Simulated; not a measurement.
# Se8Al4Li4, r2SCAN: a self-consistent calculation at fixed positions

Program: an electronic-structure code (development build), plane waves with its own PAW datasets. The cell is strained, with displaced atoms. It was generated, and needn't be a real material.

## Input

Lengths are in Å, energies in eV and positions fractional. Keys for the starting density, mixing and convergence are left out.

```yaml
crystal:
  lattice:
    - [6.663038, 0.03342, 0.17069]
    - [0.040488, 8.428964, -0.065695]
    - [0.163205, -0.051848, 6.533741]
  atoms:
    - { symbol: Se, position: [0.07567, 0.116411, 0.623613] }
    - { symbol: Se, position: [0.925521, 0.895229, 0.159441] }
    - { symbol: Se, position: [0.435756, 0.603526, 0.154812] }
    - { symbol: Se, position: [0.565816, 0.386758, 0.626612] }
    - { symbol: Se, position: [0.41835, 0.135331, 0.105348] }
    - { symbol: Se, position: [0.598564, 0.84636, 0.611695] }
    - { symbol: Se, position: [0.08532, 0.630562, 0.61217] }
    - { symbol: Se, position: [0.903277, 0.367143, 0.117833] }
    - { symbol: Al, position: [0.082176, 0.120758, 0.0083] }
    - { symbol: Al, position: [0.915898, 0.868818, 0.502701] }
    - { symbol: Al, position: [0.443157, 0.622739, 0.497472] }
    - { symbol: Al, position: [0.564499, 0.38544, 0.997794] }
    - { symbol: Li, position: [0.08806, 0.622446, 0.002289] }
    - { symbol: Li, position: [0.913492, 0.379303, 0.494348] }
    - { symbol: Li, position: [0.411007, 0.131101, 0.505541] }
    - { symbol: Li, position: [0.585698, 0.877939, 0.00422] }
kpoints:
  mp_grid: { grid: [3, 2, 3], shift: [0.5, 0.5, 0.0] }
magnetization:
  spin_polarized: false
scf:
  occupations: { method: fermi_dirac, width: 0.1193 }
  lower_state_search: "off"
hamiltonian:
  pseudopotentials: { kind: paw }
  xc: r2scan
basis:
  ecutwfc: 500
```

## Result

- Free energy: -46826.3827 eV per cell, -2926.6489 eV per atom (its zero depends on the PAW datasets)
- Energy extrapolated to zero smearing: -46826.3827 eV per cell
- Valence electrons: 152
- k-points at the start of the run: 9
- Spin: not polarised

Electrons near each atom are the smooth valence density's integral over a sphere (radii in Å: Se 1.40, Al 1.40, Li 1.40). The spheres may overlap, only waves up to 11 Å⁻¹ are summed, and the values aren't ionic charges.

| Atom | Electrons |
|---|---|
| Se 1 | 15.16 |
| Se 2 | 15.29 |
| Se 3 | 15.37 |
| Se 4 | 15.25 |
| Se 5 | 15.21 |
| Se 6 | 15.35 |
| Se 7 | 15.20 |
| Se 8 | 15.19 |
| Al 9 | 2.14 |
| Al 10 | 2.45 |
| Al 11 | 2.45 |
| Al 12 | 2.30 |
| Li 13 | 2.68 |
| Li 14 | 2.85 |
| Li 15 | 2.79 |
| Li 16 | 2.72 |

Long-wave Fourier components of the smooth valence density, as the integral over the cell of the density times exp(-iG·r), in electrons:

| h k l | d, Å | Re | Im |
|---|---|---|---|
| 0 1 0 | 8.428 | -2.45 | -0.57 |
| 1 0 0 | 6.656 | -1.01 | 2.29 |
| 0 0 1 | 6.527 | -4.61 | -3.82 |
| 1 1 0 | 5.250 | 4.79 | -0.11 |
| 0 1 -1 | 5.201 | 1.58 | -7.13 |
| 1 -1 0 | 5.197 | 9.14 | -0.20 |
| 0 1 1 | 5.120 | 1.11 | -8.47 |
| 1 0 1 | 4.783 | -0.17 | 0.05 |
| 1 0 -1 | 4.546 | -3.75 | 0.61 |
| 0 2 0 | 4.214 | 1.87 | -0.77 |
| 1 -1 1 | 4.168 | -2.93 | -3.24 |
| 1 1 1 | 4.152 | 0.31 | -4.20 |
| 1 1 -1 | 4.032 | -2.76 | 3.92 |
| 1 -1 -1 | 3.971 | -6.28 | -1.20 |

This state isn't known to be the ground state.
